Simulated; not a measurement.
# P10Ce2, r2SCAN: a self-consistent calculation at fixed positions

Program: an electronic-structure code (development build), plane waves with its own PAW datasets. The cell matches entry 1533351 of the Crystallography Open Database, at 0.975 times its volume per atom.

## Input

Lengths are in Å, energies in eV and positions fractional. Keys for the starting density, mixing and convergence are left out.

```yaml
crystal:
  lattice:
    - [4.873618, 0.0, 0.0]
    - [0.0, 9.542941, 0.0]
    - [-1.35125, 0.0, 5.299998]
  atoms:
    - { symbol: P, position: [0.8804, 0.0901, 0.5395] }
    - { symbol: P, position: [0.1196, 0.5901, 0.4605] }
    - { symbol: P, position: [0.1196, 0.9099, 0.4605] }
    - { symbol: P, position: [0.8804, 0.4099, 0.5395] }
    - { symbol: Ce, position: [0.4673, 0.25, 0.13389] }
    - { symbol: Ce, position: [0.5327, 0.75, 0.86611] }
    - { symbol: P, position: [0.7918, 0.03809, 0.8947] }
    - { symbol: P, position: [0.2082, 0.53809, 0.1053] }
    - { symbol: P, position: [0.2082, 0.96191, 0.1053] }
    - { symbol: P, position: [0.7918, 0.46191, 0.8947] }
    - { symbol: P, position: [0.2113, 0.25, 0.5806] }
    - { symbol: P, position: [0.7887, 0.75, 0.4194] }
kpoints:
  mp_grid: { grid: [4, 2, 4], shift: [0.5, 0.5, 0.0] }
magnetization:
  spin_polarized: false
scf:
  occupations: { method: fermi_dirac }
  lower_state_search: standard
hamiltonian:
  pseudopotentials: { kind: paw }
  xc: r2scan
basis:
  ecutwfc: 500
```

## Result

- Free energy: -20778.3182 eV per cell, -1731.5265 eV per atom (its zero depends on the PAW datasets)
- Energy extrapolated to zero smearing: -20778.0894 eV per cell
- Valence electrons: 74
- k-points at the start of the run: 8
- Spin: not polarised

Electrons near each atom are the smooth valence density's integral over a sphere (radii in Å: P 1.39, Ce 1.40). The spheres may overlap, only waves up to 11 Å⁻¹ are summed, and the values aren't ionic charges.

| Atom | Electrons |
|---|---|
| P 1 | 4.97 |
| P 2 | 4.97 |
| P 3 | 4.97 |
| P 4 | 4.97 |
| Ce 5 | 9.25 |
| Ce 6 | 9.25 |
| P 7 | 4.78 |
| P 8 | 4.78 |
| P 9 | 4.78 |
| P 10 | 4.78 |
| P 11 | 4.78 |
| P 12 | 4.78 |

Long-wave Fourier components of the smooth valence density, as its integral over the cell times exp(-iG·r), in electrons:

| h k l | d, Å | Re | Im |
|---|---|---|---|
| 0 0 1 | 5.300 | 2.53 | 0.00 |
| 0 2 0 | 4.771 | -4.91 | 0.00 |
| 1 0 0 | 4.723 | -0.90 | 0.00 |
| 0 1 1 | 4.633 | -4.71 | 0.00 |
| 0 1 -1 | 4.633 | 4.71 | 0.00 |
| 1 1 0 | 4.233 | -1.56 | 0.00 |
| 1 -1 0 | 4.233 | 1.56 | 0.00 |
| 1 0 -1 | 4.059 | -7.61 | 0.00 |
| 1 1 -1 | 3.735 | -9.99 | 0.00 |
| 1 -1 -1 | 3.735 | 9.99 | 0.00 |
| 0 2 1 | 3.546 | -0.58 | 0.00 |
| 0 2 -1 | 3.546 | -0.58 | 0.00 |
| 1 2 0 | 3.357 | 14.1 | 0.00 |
| 1 -2 0 | 3.357 | 14.1 | 0.00 |

This state isn't known to be the ground state.
